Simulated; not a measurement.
# Sr2AuS2Cu2O2, r2SCAN: a self-consistent calculation at fixed positions

Program: an electronic-structure code (development build), plane waves with its own PAW datasets. The cell is a crystal's, with a point defect. It was generated, and needn't be a real material.

## Input

Lengths are in Å, energies in eV and positions fractional. Keys for the starting density, mixing and convergence are left out.

```yaml
crystal:
  lattice:
    - [-0.025609, 3.880184, -0.096607]
    - [3.885511, -0.025609, 0.022998]
    - [1.876511, 2.151769, -9.107767]
  atoms:
    - { symbol: Sr, position: [0.599522, 0.587651, 0.814645] }
    - { symbol: Sr, position: [0.404936, 0.405602, 0.187968] }
    - { symbol: Au, position: [0.008648, 0.999055, 0.000305] }
    - { symbol: S, position: [0.164664, 0.178509, 0.659667] }
    - { symbol: S, position: [0.83491, 0.829686, 0.34604] }
    - { symbol: Cu, position: [0.260184, 0.746803, 0.49979] }
    - { symbol: Cu, position: [0.753299, 0.240208, 0.501949] }
    - { symbol: O, position: [0.998834, 0.501292, 0.997081] }
    - { symbol: O, position: [0.495315, 0.997666, 0.001313] }
kpoints:
  mp_grid: { grid: [5, 5, 2], shift: [0.0, 0.0, 0.5] }
magnetization:
  spin_polarized: false
scf:
  occupations: { method: fermi_dirac }
  lower_state_search: "off"
hamiltonian:
  pseudopotentials: { kind: paw }
  xc: r2scan
basis:
  ecutwfc: 500
```

## Result

- Free energy: -36490.0789 eV per cell, -4054.4532 eV per atom (its zero depends on the PAW datasets)
- Energy extrapolated to zero smearing: -36490.0722 eV per cell
- Valence electrons: 101
- k-points at the start of the run: 25
- Spin: not polarised

Electrons near each atom are the smooth valence density's integral over a sphere (radii in Å: Sr 1.40, Au 1.40, S 1.32, Cu 1.40, O 0.95). The spheres may overlap, only waves up to 11 Å⁻¹ are summed, and the values aren't ionic charges.

| Atom | Electrons |
|---|---|
| Sr 1 | 8.10 |
| Sr 2 | 8.09 |
| Au 3 | 18.78 |
| S 4 | 5.51 |
| S 5 | 5.52 |
| Cu 6 | 18.69 |
| Cu 7 | 18.69 |
| O 8 | 5.87 |
| O 9 | 5.88 |

Long-wave Fourier components of the smooth valence density, as its integral over the cell times exp(-iG·r), in electrons:

| h k l | d, Å | Re | Im |
|---|---|---|---|
| 0 0 1 | 9.062 | -6.27 | 0.28 |
| 0 0 2 | 4.531 | 46.5 | -0.04 |
| 1 0 1 | 3.830 | 7.52 | -0.60 |
| 0 1 0 | 3.808 | 7.95 | -0.07 |
| 0 1 1 | 3.790 | 7.25 | -0.27 |
| 1 0 0 | 3.753 | 7.20 | -0.68 |
| 1 0 2 | 3.338 | 7.88 | -0.41 |
| 0 1 -1 | 3.285 | 7.37 | 0.42 |
| 0 1 2 | 3.251 | 8.69 | 0.26 |
| 1 0 -1 | 3.192 | 9.35 | -1.01 |
| 0 0 3 | 3.021 | -11.9 | 0.46 |
| 1 -1 0 | 2.762 | -12.8 | 1.40 |
| 1 1 1 | 2.727 | -13.0 | -0.77 |
| 1 0 3 | 2.716 | 21.4 | -0.85 |

This state isn't known to be the ground state.
